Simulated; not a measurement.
# Te2U2O2, PBE: a self-consistent calculation at fixed positions

Program: an electronic-structure code (development build), plane waves with its own PAW datasets. The cell matches entry 1535734 of the Crystallography Open Database, at 1.009 times its volume per atom.

## Input

Lengths are in Å, energies in eV and positions fractional. Keys for the starting density, mixing and convergence are left out.

```yaml
crystal:
  lattice:
    - [4.024004, 0.0, 0.0]
    - [0.0, 4.024004, 0.0]
    - [0.0, 0.0, 7.523444]
  atoms:
    - { symbol: Te, position: [0.0, 0.5, 0.635] }
    - { symbol: Te, position: [0.5, 0.0, 0.365] }
    - { symbol: U, position: [0.0, 0.5, 0.17] }
    - { symbol: U, position: [0.5, 0.0, 0.83] }
    - { symbol: O, position: [0.0, 0.0, 0.0] }
    - { symbol: O, position: [0.5, 0.5, 0.0] }
kpoints:
  mp_grid: { grid: [5, 5, 3], shift: [0.5, 0.5, 0.5] }
magnetization:
  spin_polarized: false
scf:
  occupations: { method: fermi_dirac }
  lower_state_search: "off"
hamiltonian:
  pseudopotentials: { kind: paw }
  xc: pbe
basis:
  ecutwfc: 420
```

## Result

- Free energy: -43282.4550 eV per cell, -7213.7425 eV per atom (its zero depends on the PAW datasets)
- Energy extrapolated to zero smearing: -43282.1297 eV per cell
- Valence electrons: 72
- k-points at the start of the run: 12
- Spin: not polarised

Electrons near each atom are the smooth valence density's integral over a sphere (radii in Å: Te 1.40, U 1.40, O 0.95). The spheres may overlap, only waves up to 11 Å⁻¹ are summed, and the values aren't ionic charges.

| Atom | Electrons |
|---|---|
| Te 1 | 14.21 |
| Te 2 | 14.21 |
| U 3 | 10.86 |
| U 4 | 10.86 |
| O 5 | 5.69 |
| O 6 | 5.69 |

Long-wave Fourier components of the smooth valence density, as the integral over the cell of the density times exp(-iG·r), in electrons:

| h k l | d, Å | Re | Im |
|---|---|---|---|
| 0 0 1 | 7.523 | 3.58 | 0.00 |
| 0 0 2 | 3.762 | -1.01 | 0.00 |
| 0 1 1 | 3.548 | 0.00 | -3.95 |
| 0 1 -1 | 3.548 | 0.00 | 3.95 |
| 1 0 1 | 3.548 | 0.00 | 3.95 |
| 1 0 -1 | 3.548 | 0.00 | -3.95 |
| 1 1 0 | 2.845 | -19.2 | 0.00 |
| 1 -1 0 | 2.845 | -19.2 | 0.00 |
| 0 1 2 | 2.748 | 0.00 | 25.1 |
| 0 1 -2 | 2.748 | 0.00 | -25.1 |
| 1 0 2 | 2.748 | 0.00 | -25.1 |
| 1 0 -2 | 2.748 | 0.00 | 25.1 |
| 1 1 1 | 2.661 | 15.1 | 0.00 |
| 1 1 -1 | 2.661 | 15.1 | 0.00 |

This state isn't known to be the ground state.
